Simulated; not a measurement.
# As2Sr2Ag2, PBE with spin-orbit coupling: a self-consistent calculation at fixed positions

Program: an electronic-structure code (development build), plane waves with its own PAW datasets. The cell is a known structure type with other elements put in, at an estimated volume. It was generated, and needn't be a real material.

## Input

Lengths are in Å, energies in eV and positions fractional. Keys for the starting density, mixing and convergence are left out.

```yaml
crystal:
  lattice:
    - [4.513168, 0.0, 0.0]
    - [-2.256584, 3.908523, 0.0]
    - [0.0, 0.0, 8.424444]
  atoms:
    - { symbol: As, position: [0.3333, 0.6667, 0.25] }
    - { symbol: As, position: [0.6666, 0.3333, 0.75] }
    - { symbol: Sr, position: [0.0, 0.0, 0.0] }
    - { symbol: Sr, position: [0.0, 0.0, 0.5] }
    - { symbol: Ag, position: [0.3333, 0.6667, 0.75] }
    - { symbol: Ag, position: [0.6666, 0.3333, 0.25] }
kpoints:
  mp_grid: { grid: [5, 5, 2], shift: [0.0, 0.0, 0.0] }
magnetization:
  noncollinear: true
  spin_orbit: true
scf:
  occupations: { method: fermi_dirac }
hamiltonian:
  pseudopotentials: { kind: paw_fr }
  xc: pbe
basis:
  ecutwfc: 420
```

## Result

- Free energy: -31992.7280 eV per cell, -5332.1213 eV per atom (its zero depends on the PAW datasets)
- Energy extrapolated to zero smearing: -31992.7219 eV per cell
- Valence electrons: 88
- k-points at the start of the run: 18
- Spin: spinor wavefunctions, with every site's spin moment under 0.01 μB

Electrons near each atom are the smooth valence density's integral over a sphere (radii in Å: As 1.40, Sr 1.40, Ag 1.40). The spheres may overlap, only waves up to 11 Å⁻¹ are summed, and the values aren't ionic charges.

| Atom | Electrons |
|---|---|
| As 1 | 14.14 |
| As 2 | 14.14 |
| Sr 3 | 8.02 |
| Sr 4 | 8.02 |
| Ag 5 | 18.18 |
| Ag 6 | 18.18 |

Long-wave Fourier components of the smooth valence density, as its integral over the cell times exp(-iG·r), in electrons:

| h k l | d, Å | Re | Im |
|---|---|---|---|
| 0 0 2 | 4.212 | -41.9 | 0.00 |
| 0 1 0 | 3.909 | -14.5 | 0.00 |
| 1 0 0 | 3.909 | -14.5 | -0.01 |
| 1 -1 0 | 3.909 | -14.5 | -0.01 |
| 0 1 1 | 3.546 | -4.95 | 0.00 |
| 0 1 -1 | 3.546 | 4.95 | 0.00 |
| 1 0 1 | 3.546 | 4.95 | 0.00 |
| 1 0 -1 | 3.546 | -4.95 | 0.00 |
| 1 -1 1 | 3.546 | -4.95 | 0.00 |
| 1 -1 -1 | 3.546 | 4.95 | 0.00 |
| 0 1 2 | 2.865 | 30.6 | 0.00 |
| 0 1 -2 | 2.865 | 30.6 | 0.00 |
| 1 0 2 | 2.865 | 30.6 | 0.01 |
| 1 0 -2 | 2.865 | 30.6 | 0.01 |

This state isn't known to be the ground state.
